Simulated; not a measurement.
# Cs2Au2, PBE with spin-orbit coupling: a self-consistent calculation at fixed positions

Program: an electronic-structure code (development build), plane waves with its own PAW datasets. The cell is strained, with displaced atoms. It was generated, and needn't be a real material.

## Input

Lengths are in Å, energies in eV and positions fractional. Keys for the starting density, mixing and convergence are left out.

```yaml
crystal:
  lattice:
    - [8.558805, 0.299753, 0.016223]
    - [0.149876, 4.149898, 0.073887]
    - [0.008111, 0.073887, 4.079403]
  atoms:
    - { symbol: Cs, position: [0.257223, 0.502268, 0.51255] }
    - { symbol: Cs, position: [0.742957, 0.497198, 0.524668] }
    - { symbol: Au, position: [0.000112, 0.017829, 0.963172] }
    - { symbol: Au, position: [0.472896, 0.995979, 0.972613] }
kpoints:
  mp_grid: { grid: [2, 4, 5], shift: [0.0, 0.0, 0.0] }
magnetization:
  noncollinear: true
  spin_orbit: true
scf:
  occupations: { method: fermi_dirac, width: 0.0111 }
hamiltonian:
  pseudopotentials: { kind: paw_fr }
  xc: pbe
basis:
  ecutwfc: 420
```

## Result

- Free energy: -37724.4041 eV per cell, -9431.1010 eV per atom (its zero depends on the PAW datasets)
- Energy extrapolated to zero smearing: -37724.4041 eV per cell
- Valence electrons: 56
- k-points at the start of the run: 22
- Spin: spinor wavefunctions, with every site's spin moment under 0.01 μB

Electrons near each atom are the smooth valence density's integral over a sphere (radii in Å: Cs 1.40, Au 1.40). The spheres may overlap, only waves up to 11 Å⁻¹ are summed, and the values aren't ionic charges.

| Atom | Electrons |
|---|---|
| Cs 1 | 6.70 |
| Cs 2 | 6.69 |
| Au 3 | 17.76 |
| Au 4 | 17.78 |

Long-wave Fourier components of the smooth valence density, as its integral over the cell times exp(-iG·r), in electrons:

| h k l | d, Å | Re | Im |
|---|---|---|---|
| 1 0 0 | 8.542 | -0.41 | -3.06 |
| 2 0 0 | 4.271 | 19.1 | 4.98 |
| 0 1 0 | 4.140 | 19.6 | -1.28 |
| 0 0 1 | 4.077 | 19.1 | 6.96 |
| 1 1 0 | 3.834 | 0.72 | -4.31 |
| 1 0 1 | 3.683 | 0.49 | -1.46 |
| 1 0 -1 | 3.677 | 0.33 | -3.04 |
| 1 -1 0 | 3.626 | 0.30 | -0.43 |
| 2 1 0 | 3.084 | 29.5 | 2.96 |
| 0 1 1 | 2.958 | 28.7 | 3.00 |
| 2 0 1 | 2.952 | 27.1 | 7.67 |
| 2 0 -1 | 2.946 | 28.3 | -0.07 |
| 2 -1 0 | 2.873 | 27.4 | 4.75 |
| 0 1 -1 | 2.855 | 27.0 | -4.81 |

This state isn't known to be the ground state.
